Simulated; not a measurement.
# PrCuGa3, PBE: a self-consistent calculation at fixed positions

Program: an electronic-structure code (development build), plane waves with its own PAW datasets. The cell is a slab in vacuum. It was generated, and needn't be a real material.

## Input

Lengths are in Å, energies in eV and positions fractional. Keys for the starting density, mixing and convergence are left out.

```yaml
crystal:
  lattice:
    - [6.038832, 0.0, 0.0]
    - [-0.084753, -6.056239, 0.0]
    - [0.0, 0.0, 18.22812895]
  atoms:
    - { symbol: Pr, position: [0.137967, 0.814128, 0.50116503], spin: 2.0 }
    - { symbol: Cu, position: [0.629341, 0.039875, 0.46631226], spin: 1.0 }
    - { symbol: Ga, position: [0.844557, 0.37144, 0.50633462] }
    - { symbol: Ga, position: [0.386034, 0.362037, 0.51044381] }
    - { symbol: Ga, position: [0.615151, 0.673471, 0.53368774] }
kpoints:
  mp_grid: { grid: [3, 3, 1], shift: [0.0, 0.5, 0.0] }
magnetization:
  spin_polarized: true
scf:
  occupations: { method: methfessel_paxton, width: 0.0349 }
hamiltonian:
  pseudopotentials: { kind: paw }
  xc: pbe
efield:
  axis: 3
  dipole_correction: true
  amplitude: 0.097
basis:
  ecutwfc: 420
```

## Result

- Free energy: -24906.2631 eV per cell, -4981.2526 eV per atom (its zero depends on the PAW datasets)
- Energy extrapolated to zero smearing: -24906.2631 eV per cell
- Valence electrons: 71
- k-points at the start of the run: 5
- Spin: collinear
- Total spin moment of the cell: about 2.8 μB

Electrons near each atom are the smooth valence density's integral over a sphere (radii in Å: Pr 1.40, Cu 1.40, Ga 1.40). The spheres may overlap, only waves up to 11 Å⁻¹ are summed, and the values aren't ionic charges. The spin moments are the program's own, from other spheres that don't overlap.

| Atom | Electrons | Spin moment, μB |
|---|---|---|
| Pr 1 | 10.40 | 2.44 |
| Cu 2 | 18.35 | 0.01 |
| Ga 3 | 11.93 | 0.00 |
| Ga 4 | 11.92 | 0.01 |
| Ga 5 | 12.14 | 0.01 |

Long-wave Fourier components of the smooth valence density, as its integral over the cell times exp(-iG·r), in electrons:

| h k l | d, Å | Re | Im |
|---|---|---|---|
| 0 0 1 | 18.228 | -69.2 | 0.17 |
| 0 0 2 | 9.114 | 64.3 | -0.28 |
| 0 0 3 | 6.076 | -57.0 | 0.34 |
| 0 1 0 | 6.056 | -0.08 | -2.15 |
| 1 0 0 | 6.038 | -16.9 | 15.1 |
| 0 1 1 | 5.747 | -1.97 | -3.15 |
| 0 1 -1 | 5.747 | 2.53 | 7.80 |
| 1 0 1 | 5.732 | 17.5 | -14.1 |
| 1 0 -1 | 5.732 | 15.0 | -15.0 |
| 0 1 2 | 5.044 | 3.36 | 7.64 |
| 0 1 -2 | 5.044 | -5.12 | -13.3 |
| 1 0 2 | 5.034 | -17.0 | 12.2 |
| 1 0 -2 | 5.034 | -12.2 | 13.9 |
| 0 0 4 | 4.557 | 48.4 | -0.38 |

This state isn't known to be the ground state. An open f shell has many self-consistent states, and a run often ends in a higher one.
